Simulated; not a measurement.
# TaKRb2F6, a composed functional: a self-consistent calculation at fixed positions

Program: an electronic-structure code (development build), plane waves with its own PAW datasets. The cell is a known structure type with other elements put in, then strained and with its atoms displaced. It was generated, and needn't be a real material.

## Input

Lengths are in Å, energies in eV and positions fractional. Keys for the starting density, mixing and convergence are left out.

```yaml
crystal:
  lattice:
    - [0.007322, 4.45746, 4.467474]
    - [4.467777, 0.004448, 4.470348]
    - [4.469408, 4.461966, 0.002817]
  atoms:
    - { symbol: Ta, position: [0.005108, 0.99995, 0.997305] }
    - { symbol: K, position: [0.487452, 0.509082, 0.503124] }
    - { symbol: Rb, position: [0.254555, 0.256677, 0.244352] }
    - { symbol: Rb, position: [0.748121, 0.754769, 0.749673] }
    - { symbol: F, position: [0.769921, 0.224887, 0.232614] }
    - { symbol: F, position: [0.227792, 0.768726, 0.226675] }
    - { symbol: F, position: [0.229492, 0.771444, 0.77883] }
    - { symbol: F, position: [0.772672, 0.220165, 0.771363] }
    - { symbol: F, position: [0.23417, 0.226322, 0.771648] }
    - { symbol: F, position: [0.772009, 0.775644, 0.223737] }
kpoints:
  mp_grid: { grid: [4, 4, 4], shift: [0.5, 0.5, 0.0] }
magnetization:
  spin_polarized: false
scf:
  occupations: { method: fermi_dirac, width: 0.0314 }
  lower_state_search: "off"
hamiltonian:
  pseudopotentials: { kind: paw }
  xc: { exchange: { slater: 0.65, b88: 0.35 }, correlation: pbe }
basis:
  ecutwfc: 420
```

## Result

- Free energy: -22358.4905 eV per cell, -2235.8490 eV per atom (its zero depends on the PAW datasets)
- Energy extrapolated to zero smearing: -22358.4511 eV per cell
- Valence electrons: 82
- k-points at the start of the run: 32
- Spin: not polarised

Electrons near each atom are the smooth valence density's integral over a sphere (radii in Å: Ta 1.40, K 1.40, Rb 1.40, F 0.96). The spheres may overlap, only waves up to 11 Å⁻¹ are summed, and the values aren't ionic charges.

| Atom | Electrons |
|---|---|
| Ta 1 | 11.70 |
| K 2 | 8.00 |
| Rb 3 | 7.44 |
| Rb 4 | 7.44 |
| F 5 | 6.69 |
| F 6 | 6.71 |
| F 7 | 6.71 |
| F 8 | 6.69 |
| F 9 | 6.70 |
| F 10 | 6.70 |

Long-wave Fourier components of the smooth valence density, as its integral over the cell times exp(-iG·r), in electrons:

| h k l | d, Å | Re | Im |
|---|---|---|---|
| 1 1 1 | 5.159 | 8.28 | -0.17 |
| 0 0 1 | 5.155 | 8.63 | 0.27 |
| 0 1 0 | 5.152 | 8.57 | 0.46 |
| 1 0 0 | 5.148 | 7.52 | -0.87 |
| 1 1 0 | 4.468 | 16.9 | 1.30 |
| 0 1 1 | 4.465 | 16.9 | 0.78 |
| 1 0 1 | 4.457 | 16.9 | -0.42 |
| 1 2 1 | 3.160 | 10.7 | 0.21 |
| 1 1 2 | 3.158 | 10.8 | 0.03 |
| 1 0 -1 | 3.156 | 10.6 | -0.19 |
| 0 1 -1 | 3.155 | 10.7 | -0.35 |
| 2 1 1 | 3.155 | 10.5 | -0.51 |
| 1 -1 0 | 3.151 | 10.6 | 1.09 |
| 2 2 1 | 2.695 | 0.04 | -0.15 |

This state isn't known to be the ground state.
